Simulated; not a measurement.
# RbHgN3O6, PBE: a self-consistent calculation at fixed positions

Program: an electronic-structure code (development build), plane waves with its own PAW datasets. The cell is a slab in vacuum. It was generated, and needn't be a real material.

## Input

Lengths are in Å, energies in eV and positions fractional. Keys for the starting density, mixing and convergence are left out.

```yaml
crystal:
  lattice:
    - [5.51661, 0.0, 0.0]
    - [0.047979, 5.529041, 0.0]
    - [0.0, 0.0, 13.12913]
  atoms:
    - { symbol: Rb, position: [0.007144, 0.012908, 0.369117] }
    - { symbol: Hg, position: [0.495576, 0.512759, 0.159249] }
    - { symbol: "N", position: [0.998338, 0.519716, 0.159458] }
    - { symbol: "N", position: [0.471492, 0.004402, 0.186195] }
    - { symbol: "N", position: [0.475652, 0.520071, 0.367774] }
    - { symbol: O, position: [0.030145, 0.214005, 0.161216] }
    - { symbol: O, position: [0.012656, 0.759458, 0.174225] }
    - { symbol: O, position: [0.515641, 0.018624, 0.05361] }
    - { symbol: O, position: [0.511963, 0.040019, 0.27127] }
    - { symbol: O, position: [0.235968, 0.480532, 0.384586] }
    - { symbol: O, position: [0.793367, 0.498731, 0.375865] }
kpoints:
  mp_grid: { grid: [3, 3, 1], shift: [0.5, 0.0, 0.0] }
magnetization:
  spin_polarized: false
scf:
  occupations: { method: fermi_dirac }
  lower_state_search: "off"
hamiltonian:
  pseudopotentials: { kind: paw }
  xc: pbe
basis:
  ecutwfc: 420
```

## Result

- Free energy: -21613.9547 eV per cell, -1964.9050 eV per atom (its zero depends on the PAW datasets)
- Energy extrapolated to zero smearing: -21613.8003 eV per cell
- Valence electrons: 80
- k-points at the start of the run: 5
- Spin: not polarised

Electrons near each atom are the smooth valence density's integral over a sphere (radii in Å: Rb 1.40, Hg 1.40, N 1.02, O 0.95). The spheres may overlap, only waves up to 11 Å⁻¹ are summed, and the values aren't ionic charges.

| Atom | Electrons |
|---|---|
| Rb 1 | 7.46 |
| Hg 2 | 18.39 |
| N 3 | 4.82 |
| N 4 | 5.49 |
| N 5 | 4.76 |
| O 6 | 5.28 |
| O 7 | 5.62 |
| O 8 | 5.23 |
| O 9 | 6.05 |
| O 10 | 5.62 |
| O 11 | 5.31 |

Long-wave Fourier components of the smooth valence density, as the integral over the cell of the density times exp(-iG·r), in electrons:

| h k l | d, Å | Re | Im |
|---|---|---|---|
| 0 0 1 | 13.129 | 8.10 | -60.8 |
| 0 0 2 | 6.565 | -19.2 | -12.1 |
| 0 1 0 | 5.529 | -13.3 | -0.90 |
| 1 0 0 | 5.516 | -12.4 | -2.66 |
| 0 1 1 | 5.096 | 1.80 | 11.8 |
| 0 1 -1 | 5.096 | 2.30 | -10.5 |
| 1 0 1 | 5.086 | -12.7 | 8.96 |
| 1 0 -1 | 5.086 | -8.33 | -8.93 |
| 0 0 3 | 4.376 | -14.1 | -15.0 |
| 0 1 2 | 4.229 | 4.91 | 2.50 |
| 0 1 -2 | 4.229 | 1.59 | -4.08 |
| 1 0 2 | 4.223 | 2.24 | 11.3 |
| 1 0 -2 | 4.223 | 4.26 | -9.49 |
| 1 1 0 | 3.922 | 5.81 | 0.64 |

This state isn't known to be the ground state.
